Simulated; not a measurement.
# Sb2SmPt2, PBE: a self-consistent calculation at fixed positions

Program: an electronic-structure code (development build), plane waves with its own PAW datasets. The cell is a known structure type with other elements put in, then strained and with its atoms displaced. It was generated, and needn't be a real material.

## Input

Lengths are in Å, energies in eV and positions fractional. Keys for the starting density, mixing and convergence are left out.

```yaml
crystal:
  lattice:
    - [0.005099, 4.442582, 0.068728]
    - [4.464182, 0.005099, 0.060875]
    - [2.165611, 2.145905, -5.185906]
  atoms:
    - { symbol: Sb, position: [0.36478, 0.305977, 0.285135] }
    - { symbol: Sb, position: [0.601763, 0.597248, 0.744499] }
    - { symbol: Sm, position: [0.973491, 0.977538, 0.027047] }
    - { symbol: Pt, position: [0.810869, 0.278678, 0.497216] }
    - { symbol: Pt, position: [0.270614, 0.782701, 0.491041] }
kpoints:
  mp_grid: { grid: [4, 4, 4], shift: [0.5, 0.0, 0.0] }
magnetization:
  spin_polarized: false
scf:
  occupations: { method: fermi_dirac }
  lower_state_search: "off"
hamiltonian:
  pseudopotentials: { kind: paw }
  xc: pbe
basis:
  ecutwfc: 420
```

## Result

- Free energy: -46255.4097 eV per cell, -9251.0819 eV per atom (its zero depends on the PAW datasets)
- Energy extrapolated to zero smearing: -46254.9819 eV per cell
- Valence electrons: 82
- k-points at the start of the run: 32
- Spin: not polarised

Electrons near each atom are the smooth valence density's integral over a sphere (radii in Å: Sb 1.40, Sm 1.40, Pt 1.40). The spheres may overlap, only waves up to 11 Å⁻¹ are summed, and the values aren't ionic charges.

| Atom | Electrons |
|---|---|
| Sb 1 | 13.90 |
| Sb 2 | 13.55 |
| Sm 3 | 13.67 |
| Pt 4 | 17.43 |
| Pt 5 | 17.53 |

Long-wave Fourier components of the smooth valence density, as its integral over the cell times exp(-iG·r), in electrons:

| h k l | d, Å | Re | Im |
|---|---|---|---|
| 0 0 1 | 5.247 | -20.9 | -2.98 |
| 0 1 0 | 4.147 | -1.43 | -2.50 |
| 1 0 0 | 4.135 | -1.80 | -0.69 |
| 0 1 1 | 4.068 | -3.94 | -3.60 |
| 1 0 1 | 4.046 | -5.46 | 0.67 |
| 1 1 1 | 3.151 | 5.78 | 16.2 |
| 1 -1 0 | 3.145 | 4.29 | -1.94 |
| 0 1 -1 | 2.790 | 20.2 | 8.15 |
| 1 0 -1 | 2.789 | 18.0 | 5.80 |
| 1 1 0 | 2.751 | 24.1 | -6.94 |
| 0 1 2 | 2.718 | 19.9 | -0.01 |
| 1 0 2 | 2.708 | 25.1 | -3.13 |
| 1 -1 -1 | 2.701 | 27.7 | -0.50 |
| 1 -1 1 | 2.695 | 22.4 | -0.21 |

This state isn't known to be the ground state.
